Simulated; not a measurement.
# In4Na4, HSE06: a self-consistent calculation at fixed positions

Program: an electronic-structure code (development build), plane waves with its own PAW datasets. The cell is strained, with displaced atoms. It was generated, and needn't be a real material.

## Input

Lengths are in Å, energies in eV and positions fractional. Keys for the starting density, mixing and convergence are left out.

```yaml
crystal:
  lattice:
    - [-7.599562, 3.838513, 3.824221]
    - [3.774716, -0.017942, 3.792034]
    - [3.757463, 3.754565, -0.000689]
  atoms:
    - { symbol: In, position: [0.248319, 0.735, 0.753098] }
    - { symbol: In, position: [0.746287, 0.2468, 0.23976] }
    - { symbol: In, position: [0.372378, 0.13825, 0.11957] }
    - { symbol: In, position: [0.883726, 0.637249, 0.61603] }
    - { symbol: Na, position: [0.999191, 0.00201, 0.003536] }
    - { symbol: Na, position: [0.487933, 0.485643, 0.495763] }
    - { symbol: Na, position: [0.129511, 0.38694, 0.363141] }
    - { symbol: Na, position: [0.623337, 0.87514, 0.870321] }
kpoints:
  mp_grid: { grid: [1, 3, 3], shift: [0, 0, 0] }
magnetization:
  spin_polarized: false
scf:
  occupations: { method: fermi_dirac }
hamiltonian:
  pseudopotentials: { kind: paw }
  xc: hse06
basis:
  ecutwfc: 420
```

## Result

The hybrid ran on the mesh above. Its free energy and density were then corrected to a 2×4×4 mesh, by adding the change that a PBE run showed between the two meshes.

- Free energy: -28354.4128 eV per cell, -3544.3016 eV per atom (its zero depends on the PAW datasets)
- Valence electrons: 88
- k-points at the start of the run: 5
- Spin: not polarised

Electrons near each atom are the smooth valence density's integral over a sphere (radii in Å: In 1.40, Na 1.40). The spheres may overlap, only waves up to 11 Å⁻¹ are summed, and the values aren't ionic charges.

| Atom | Electrons |
|---|---|
| In 1 | 11.37 |
| In 2 | 11.35 |
| In 3 | 11.37 |
| In 4 | 11.35 |
| Na 5 | 8.26 |
| Na 6 | 8.26 |
| Na 7 | 8.26 |
| Na 8 | 8.25 |

Long-wave Fourier components of the smooth valence density, as its integral over the cell times exp(-iG·r), in electrons:

| h k l | d, Å | Re | Im |
|---|---|---|---|
| 1 0 0 | 8.811 | 0.23 | -1.45 |
| 0 1 0 | 4.574 | -1.14 | -0.45 |
| 1 -1 -1 | 4.543 | 0.68 | 1.38 |
| 0 0 1 | 4.541 | 0.95 | -0.75 |
| 2 0 0 | 4.405 | -4.26 | 5.17 |
| 1 -1 0 | 4.381 | -3.85 | -3.78 |
| 1 0 -1 | 4.354 | -4.93 | -3.88 |
| 0 1 1 | 4.353 | -5.45 | -5.49 |
| 1 1 0 | 3.800 | -0.02 | 4.94 |
| 2 -1 -1 | 3.783 | 0.04 | 0.26 |
| 1 0 1 | 3.780 | -0.05 | 0.24 |
| 2 -1 0 | 3.489 | 0.01 | -1.22 |
| 2 0 -1 | 3.476 | -0.96 | -2.19 |
| 1 1 1 | 3.474 | 0.39 | -2.11 |

This state isn't known to be the ground state.
